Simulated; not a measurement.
# Y3In3Mg3, r2SCAN: a self-consistent calculation at fixed positions

Program: an electronic-structure code (development build), plane waves with its own PAW datasets. The cell is a known structure type with other elements put in, at an estimated volume. It was generated, and needn't be a real material.

## Input

Lengths are in Å, energies in eV and positions fractional. Keys for the starting density, mixing and convergence are left out.

```yaml
crystal:
  lattice:
    - [3.837913, 6.647457, 0.0]
    - [-3.837913, 6.647457, 0.0]
    - [0.0, 0.0, 4.667967]
  atoms:
    - { symbol: "Y", position: [0.57308, 0.42692, 0.5] }
    - { symbol: "Y", position: [0.42692, 0.0, 0.5] }
    - { symbol: "Y", position: [0.0, 0.57308, 0.5] }
    - { symbol: In, position: [0.3333, 0.3334, 0.0] }
    - { symbol: In, position: [0.6667, 0.6666, 0.0] }
    - { symbol: In, position: [0.0, 0.0, 0.5] }
    - { symbol: Mg, position: [0.2443, 0.7557, 0.0] }
    - { symbol: Mg, position: [0.7557, 0.0, 0.0] }
    - { symbol: Mg, position: [0.0, 0.2443, 0.0] }
kpoints:
  mp_grid: { grid: [3, 3, 4], shift: [0.0, 0.0, 0.5] }
magnetization:
  spin_polarized: false
scf:
  occupations: { method: fermi_dirac }
  lower_state_search: "off"
hamiltonian:
  pseudopotentials: { kind: paw }
  xc: r2scan
basis:
  ecutwfc: 500
```

## Result

- Free energy: -34198.6194 eV per cell, -3799.8466 eV per atom (its zero depends on the PAW datasets)
- Energy extrapolated to zero smearing: -34198.5873 eV per cell
- Valence electrons: 102
- k-points at the start of the run: 8
- Spin: not polarised

Electrons near each atom are the smooth valence density's integral over a sphere (radii in Å: Y 1.40, In 1.40, Mg 1.40). The spheres may overlap, only waves up to 11 Å⁻¹ are summed, and the values aren't ionic charges.

| Atom | Electrons |
|---|---|
| Y 1 | 8.72 |
| Y 2 | 8.72 |
| Y 3 | 8.72 |
| In 4 | 11.62 |
| In 5 | 11.62 |
| In 6 | 11.58 |
| Mg 7 | 8.89 |
| Mg 8 | 8.89 |
| Mg 9 | 8.89 |

Long-wave Fourier components of the smooth valence density, as its integral over the cell times exp(-iG·r), in electrons:

| h k l | d, Å | Re | Im |
|---|---|---|---|
| 0 1 0 | 6.647 | 2.46 | 0.00 |
| 1 0 0 | 6.647 | 2.47 | 0.00 |
| 1 1 0 | 6.647 | 2.47 | 0.00 |
| 0 0 1 | 4.668 | 12.4 | 0.00 |
| 1 -1 0 | 3.838 | 12.6 | 4.02 |
| 1 2 0 | 3.838 | 12.6 | 4.02 |
| 2 1 0 | 3.838 | 12.6 | -4.02 |
| 0 1 1 | 3.820 | -4.70 | 0.00 |
| 0 1 -1 | 3.820 | -4.70 | 0.00 |
| 1 0 1 | 3.820 | -4.69 | 0.00 |
| 1 0 -1 | 3.820 | -4.69 | 0.00 |
| 1 1 1 | 3.820 | -4.69 | 0.00 |
| 1 1 -1 | 3.820 | -4.69 | 0.00 |
| 0 2 0 | 3.324 | 5.31 | 0.00 |

This state isn't known to be the ground state.
